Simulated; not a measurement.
# Cs4Si2As3, r2SCAN: a self-consistent calculation at fixed positions

Program: an electronic-structure code (development build), plane waves with its own PAW datasets. The cell is a crystal's, with a point defect. It was generated, and needn't be a real material.

## Input

Lengths are in Å, energies in eV and positions fractional. Keys for the starting density, mixing and convergence are left out.

```yaml
crystal:
  lattice:
    - [-0.042191, -0.028186, 6.566205]
    - [7.162364, -3.868174, 3.252323]
    - [7.202846, 3.864918, -3.347121]
  atoms:
    - { symbol: Cs, position: [0.348494, 0.039182, 0.672242] }
    - { symbol: Cs, position: [0.655808, 0.964002, 0.32755] }
    - { symbol: Cs, position: [0.150621, 0.715997, 0.994332] }
    - { symbol: Cs, position: [0.845248, 0.291012, 0.016226] }
    - { symbol: Si, position: [0.225305, 0.480147, 0.503525] }
    - { symbol: Si, position: [0.750938, 0.488108, 0.522502] }
    - { symbol: As, position: [0.350279, 0.752977, 0.441726] }
    - { symbol: As, position: [0.674506, 0.252499, 0.559864] }
    - { symbol: As, position: [0.862953, 0.54801, 0.261207] }
kpoints:
  mp_grid: { grid: [4, 3, 3], shift: [0.0, 0.5, 0.0] }
magnetization:
  spin_polarized: false
scf:
  occupations: { method: gaussian, width: 0.025 }
  lower_state_search: "off"
hamiltonian:
  pseudopotentials: { kind: paw }
  xc: r2scan
basis:
  ecutwfc: 500
```

## Result

- Free energy: -38618.2298 eV per cell, -4290.9144 eV per atom (its zero depends on the PAW datasets)
- Energy extrapolated to zero smearing: -38618.2298 eV per cell
- Valence electrons: 89
- k-points at the start of the run: 19
- Spin: not polarised

Electrons near each atom are the smooth valence density's integral over a sphere (radii in Å: Cs 1.40, Si 1.40, As 1.40). The spheres may overlap, only waves up to 11 Å⁻¹ are summed, and the values aren't ionic charges.

| Atom | Electrons |
|---|---|
| Cs 1 | 6.71 |
| Cs 2 | 6.69 |
| Cs 3 | 6.68 |
| Cs 4 | 6.68 |
| Si 5 | 3.24 |
| Si 6 | 3.29 |
| As 7 | 14.05 |
| As 8 | 14.17 |
| As 9 | 14.23 |

Long-wave Fourier components of the smooth valence density, as its integral over the cell times exp(-iG·r), in electrons:

| h k l | d, Å | Re | Im |
|---|---|---|---|
| 0 1 1 | 7.182 | 13.9 | 13.2 |
| 0 1 0 | 6.791 | -9.20 | 3.44 |
| 0 0 1 | 6.788 | -25.8 | -13.6 |
| 1 0 -1 | 6.001 | 11.3 | 7.00 |
| 1 1 0 | 5.942 | 9.72 | -9.40 |
| 1 1 -1 | 5.019 | -2.10 | -8.71 |
| 1 0 0 | 4.976 | -4.54 | 11.0 |
| 1 0 -2 | 4.133 | -15.7 | -8.25 |
| 1 -1 -1 | 4.110 | 10.7 | -5.43 |
| 1 2 0 | 4.095 | 8.20 | 2.27 |
| 1 1 1 | 4.071 | -13.8 | 12.4 |
| 0 2 1 | 4.068 | 2.81 | -9.94 |
| 0 1 2 | 4.066 | -19.3 | -3.79 |
| 1 -1 -2 | 3.893 | -3.16 | 10.7 |

This state isn't known to be the ground state.
